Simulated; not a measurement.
# Hf2W4, r2SCAN: a self-consistent calculation at fixed positions

Program: an electronic-structure code (development build), plane waves with its own PAW datasets. The cell matches entry 1538989 of the Crystallography Open Database, at 0.994 times its volume per atom.

## Input

Lengths are in Å, energies in eV and positions fractional. Keys for the starting density, mixing and convergence are left out.

```yaml
crystal:
  lattice:
    - [0.0, 3.78295615, 3.78295615]
    - [3.78295615, 0.0, 3.78295615]
    - [3.78295615, 3.78295615, 0.0]
  atoms:
    - { symbol: Hf, position: [0.0, 0.0, 0.0] }
    - { symbol: Hf, position: [0.25, 0.25, 0.25] }
    - { symbol: W, position: [0.625, 0.625, 0.625] }
    - { symbol: W, position: [0.125, 0.625, 0.625] }
    - { symbol: W, position: [0.625, 0.625, 0.125] }
    - { symbol: W, position: [0.625, 0.125, 0.625] }
kpoints:
  mp_grid: { grid: [4, 4, 4], shift: [0.0, 0.0, 0.0] }
magnetization:
  spin_polarized: false
scf:
  occupations: { method: fermi_dirac, width: 0.0935 }
  lower_state_search: "off"
hamiltonian:
  pseudopotentials: { kind: paw }
  xc: r2scan
basis:
  ecutwfc: 500
```

## Result

- Free energy: -73056.4374 eV per cell, -12176.0729 eV per atom (its zero depends on the PAW datasets)
- Energy extrapolated to zero smearing: -73056.4206 eV per cell
- Valence electrons: 108
- k-points at the start of the run: 8
- Spin: not polarised

Electrons near each atom are the smooth valence density's integral over a sphere (radii in Å: Hf 1.40, W 1.40). The spheres may overlap, only waves up to 11 Å⁻¹ are summed, and the values aren't ionic charges.

| Atom | Electrons |
|---|---|
| Hf 1 | 23.90 |
| Hf 2 | 23.90 |
| W 3 | 12.72 |
| W 4 | 12.72 |
| W 5 | 12.72 |
| W 6 | 12.72 |

Long-wave Fourier components of the smooth valence density, as its integral over the cell times exp(-iG·r), in electrons:

| h k l | d, Å | Re | Im |
|---|---|---|---|
| 0 0 1 | 4.368 | 6.70 | -6.70 |
| 0 1 0 | 4.368 | 6.70 | -6.70 |
| 1 0 0 | 4.368 | 6.70 | -6.70 |
| 1 1 1 | 4.368 | 6.70 | 6.70 |
| 0 1 -1 | 2.675 | 32.0 | 0.00 |
| 1 0 -1 | 2.675 | 32.0 | 0.00 |
| 1 1 2 | 2.675 | 32.0 | 0.00 |
| 1 2 1 | 2.675 | 32.0 | 0.00 |
| 1 -1 0 | 2.675 | 32.0 | 0.00 |
| 2 1 1 | 2.675 | 32.0 | 0.00 |
| 0 1 2 | 2.281 | 20.9 | 20.9 |
| 0 2 1 | 2.281 | 20.9 | 20.9 |
| 1 0 2 | 2.281 | 20.9 | 20.9 |
| 1 1 -1 | 2.281 | 20.9 | -20.9 |

This state isn't known to be the ground state.
